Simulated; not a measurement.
# Si2Th2O8, PBE: a self-consistent calculation at fixed positions

Program: an electronic-structure code (development build), plane waves with its own PAW datasets. The cell is disordered. It was generated, and needn't be a real material.

## Input

Lengths are in Å, energies in eV and positions fractional. Keys for the starting density, mixing and convergence are left out.

```yaml
crystal:
  lattice:
    - [5.749723, -0.841454, -0.131648]
    - [-0.530856, 5.067582, -0.523294]
    - [0.485778, 0.387518, 5.87709]
  atoms:
    - { symbol: Si, position: [0.698234, 0.80471, 0.931883] }
    - { symbol: Si, position: [0.543409, 0.601924, 0.573447] }
    - { symbol: Th, position: [0.93152, 0.359226, 0.745972] }
    - { symbol: Th, position: [0.235213, 0.763218, 0.224937] }
    - { symbol: O, position: [0.40931, 0.313997, 0.276566] }
    - { symbol: O, position: [0.117216, 0.899629, 0.672064] }
    - { symbol: O, position: [0.47759, 0.411223, 0.981275] }
    - { symbol: O, position: [0.867691, 0.884777, 0.489404] }
    - { symbol: O, position: [0.637391, 0.071751, 0.421368] }
    - { symbol: O, position: [0.715148, 0.616086, 0.243061] }
    - { symbol: O, position: [0.871751, 0.03361, 0.212188] }
    - { symbol: O, position: [0.326713, 0.201126, 0.566017] }
kpoints:
  mp_grid: { grid: [3, 4, 3], shift: [0.0, 0.5, 0.5] }
magnetization:
  spin_polarized: false
scf:
  occupations: { method: fermi_dirac }
  lower_state_search: "off"
hamiltonian:
  pseudopotentials: { kind: paw }
  xc: pbe
basis:
  ecutwfc: 420
```

## Result

- Free energy: -32259.2824 eV per cell, -2688.2735 eV per atom (its zero depends on the PAW datasets)
- Energy extrapolated to zero smearing: -32259.1466 eV per cell
- Valence electrons: 80
- k-points at the start of the run: 18
- Spin: not polarised

Electrons near each atom are the smooth valence density's integral over a sphere (radii in Å: Si 1.40, Th 1.40, O 0.95). The spheres may overlap, only waves up to 11 Å⁻¹ are summed, and the values aren't ionic charges.

| Atom | Electrons |
|---|---|
| Si 1 | 3.40 |
| Si 2 | 3.33 |
| Th 3 | 8.40 |
| Th 4 | 8.37 |
| O 5 | 5.41 |
| O 6 | 5.42 |
| O 7 | 5.44 |
| O 8 | 5.47 |
| O 9 | 5.38 |
| O 10 | 5.48 |
| O 11 | 5.44 |
| O 12 | 5.45 |

Long-wave Fourier components of the smooth valence density, as its integral over the cell times exp(-iG·r), in electrons:

| h k l | d, Å | Re | Im |
|---|---|---|---|
| 0 0 1 | 5.899 | -10.7 | -8.99 |
| 1 0 0 | 5.633 | -1.21 | 3.85 |
| 0 1 0 | 4.965 | 4.18 | -0.66 |
| 1 -1 0 | 4.272 | 12.3 | -6.08 |
| 1 0 1 | 4.157 | 0.50 | 8.70 |
| 1 0 -1 | 3.996 | -5.95 | -8.99 |
| 0 1 -1 | 3.865 | -17.1 | 3.38 |
| 0 1 1 | 3.736 | -6.72 | -0.98 |
| 1 -1 1 | 3.562 | 0.85 | -1.57 |
| 1 -1 -1 | 3.366 | -2.28 | 6.73 |
| 1 1 0 | 3.345 | 6.32 | 10.0 |
| 0 0 2 | 2.950 | -7.19 | -3.92 |
| 1 1 1 | 2.910 | 14.5 | -7.39 |
| 1 1 -1 | 2.909 | -2.42 | -2.63 |

This state isn't known to be the ground state.
